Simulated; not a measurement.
# Yb4Te4, PBE: a self-consistent calculation at fixed positions

Program: an electronic-structure code (development build), plane waves with its own PAW datasets. The cell is strained, with displaced atoms. It was generated, and needn't be a real material.

## Input

Lengths are in Å, energies in eV and positions fractional. Keys for the starting density, mixing and convergence are left out.

```yaml
crystal:
  lattice:
    - [-3.109865, 6.303656, 3.203592]
    - [3.044124, -3.231258, 6.500304]
    - [3.261567, 3.271883, -0.088409]
  atoms:
    - { symbol: Yb, position: [0.009322, 0.007577, 0.997955] }
    - { symbol: Yb, position: [0.998505, 0.500296, 0.502908] }
    - { symbol: Yb, position: [0.491159, 0.75116, 0.755401] }
    - { symbol: Yb, position: [0.494029, 0.25311, 0.251868] }
    - { symbol: Te, position: [0.247243, 0.366975, 0.867067] }
    - { symbol: Te, position: [0.254182, 0.869935, 0.374536] }
    - { symbol: Te, position: [0.750346, 0.124695, 0.604309] }
    - { symbol: Te, position: [0.745211, 0.634391, 0.143953] }
kpoints:
  mp_grid: { grid: [3, 3, 4], shift: [0.5, 0.5, 0.5] }
magnetization:
  spin_polarized: true
scf:
  occupations: { method: cold, width: 0.0236 }
hamiltonian:
  pseudopotentials: { kind: paw }
  xc: pbe
basis:
  ecutwfc: 420
```

## Result

- Free energy: -83111.8867 eV per cell, -10388.9858 eV per atom (its zero depends on the PAW datasets)
- Energy extrapolated to zero smearing: -83111.8867 eV per cell
- Valence electrons: 160
- k-points at the start of the run: 18
- Spin: collinear, with every site's spin moment under 0.01 μB

Electrons near each atom are the smooth valence density's integral over a sphere (radii in Å: Yb 1.40, Te 1.40). The spheres may overlap, only waves up to 11 Å⁻¹ are summed, and the values aren't ionic charges.

| Atom | Electrons |
|---|---|
| Yb 1 | 22.00 |
| Yb 2 | 21.99 |
| Yb 3 | 22.01 |
| Yb 4 | 21.99 |
| Te 5 | 14.24 |
| Te 6 | 14.23 |
| Te 7 | 14.21 |
| Te 8 | 14.21 |

Long-wave Fourier components of the smooth valence density, as the integral over the cell of the density times exp(-iG·r), in electrons:

| h k l | d, Å | Re | Im |
|---|---|---|---|
| 0 1 0 | 7.784 | 0.56 | -0.59 |
| 1 0 0 | 7.325 | -0.53 | -3.12 |
| 1 -1 0 | 5.767 | 0.51 | 0.72 |
| 1 1 0 | 4.986 | -0.30 | -2.63 |
| 0 0 1 | 4.428 | -2.15 | -1.19 |
| 1 0 1 | 4.380 | 2.60 | -1.77 |
| 1 -1 1 | 3.950 | 1.58 | -1.42 |
| 0 2 0 | 3.892 | -3.28 | -0.85 |
| 0 1 1 | 3.864 | 2.08 | 0.12 |
| 0 1 -1 | 3.833 | 28.9 | -0.03 |
| 1 1 1 | 3.697 | 29.1 | -2.74 |
| 1 -2 0 | 3.664 | 28.9 | 3.95 |
| 2 0 0 | 3.662 | 28.6 | 1.19 |
| 2 -1 0 | 3.516 | -0.07 | -0.19 |

This state isn't known to be the ground state.
